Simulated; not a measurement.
# PI2La2, a composed functional: a self-consistent calculation at fixed positions

Program: an electronic-structure code (development build), plane waves with its own PAW datasets. The cell is a known structure type with other elements put in, at an estimated volume. It was generated, and needn't be a real material.

## Input

Lengths are in Å, energies in eV and positions fractional. Keys for the starting density, mixing and convergence are left out.

```yaml
crystal:
  lattice:
    - [4.414993, 0.0, 0.0]
    - [-2.207497, 3.823497, 0.0]
    - [0.0, 0.0, 10.780082]
  atoms:
    - { symbol: P, position: [0.0, 0.0, 0.5] }
    - { symbol: I, position: [0.3333, 0.6667, 0.84441] }
    - { symbol: I, position: [0.6667, 0.3333, 0.15559] }
    - { symbol: La, position: [0.3333, 0.6667, 0.34534] }
    - { symbol: La, position: [0.6667, 0.3333, 0.65466] }
kpoints:
  mp_grid: { grid: [5, 5, 2], shift: [0.0, 0.0, 0.0] }
magnetization:
  spin_polarized: false
scf:
  occupations: { method: fermi_dirac, width: 0.06 }
  lower_state_search: "off"
hamiltonian:
  pseudopotentials: { kind: paw }
  xc: { exchange: slater, correlation: vwn5 }
basis:
  ecutwfc: 420
```

## Result

- Free energy: -27600.2097 eV per cell, -5520.0419 eV per atom (its zero depends on the PAW datasets)
- Energy extrapolated to zero smearing: -27600.1881 eV per cell
- Valence electrons: 61
- k-points at the start of the run: 18
- Spin: not polarised

Electrons near each atom are the smooth valence density's integral over a sphere (radii in Å: P 1.39, I 1.40, La 1.40). The spheres may overlap, only waves up to 11 Å⁻¹ are summed, and the values aren't ionic charges.

| Atom | Electrons |
|---|---|
| P 1 | 4.47 |
| I 2 | 15.13 |
| I 3 | 15.13 |
| La 4 | 8.16 |
| La 5 | 8.16 |

Long-wave Fourier components of the smooth valence density, as its integral over the cell times exp(-iG·r), in electrons:

| h k l | d, Å | Re | Im |
|---|---|---|---|
| 0 0 1 | 10.780 | 2.19 | 0.00 |
| 0 0 2 | 5.390 | -12.3 | 0.00 |
| 0 1 0 | 3.824 | -14.9 | 0.00 |
| 1 0 0 | 3.824 | -14.9 | 0.00 |
| 1 -1 0 | 3.824 | -14.9 | 0.00 |
| 1 0 1 | 3.603 | 3.22 | 0.00 |
| 1 0 -1 | 3.603 | -15.4 | 0.00 |
| 0 1 1 | 3.603 | -15.4 | 0.00 |
| 0 1 -1 | 3.603 | 3.22 | 0.00 |
| 1 -1 1 | 3.603 | -15.4 | 0.00 |
| 1 -1 -1 | 3.603 | 3.21 | 0.00 |
| 0 0 3 | 3.593 | -15.2 | 0.00 |
| 1 0 2 | 3.119 | 31.1 | 0.00 |
| 1 0 -2 | 3.119 | -16.2 | 0.00 |

This state isn't known to be the ground state.
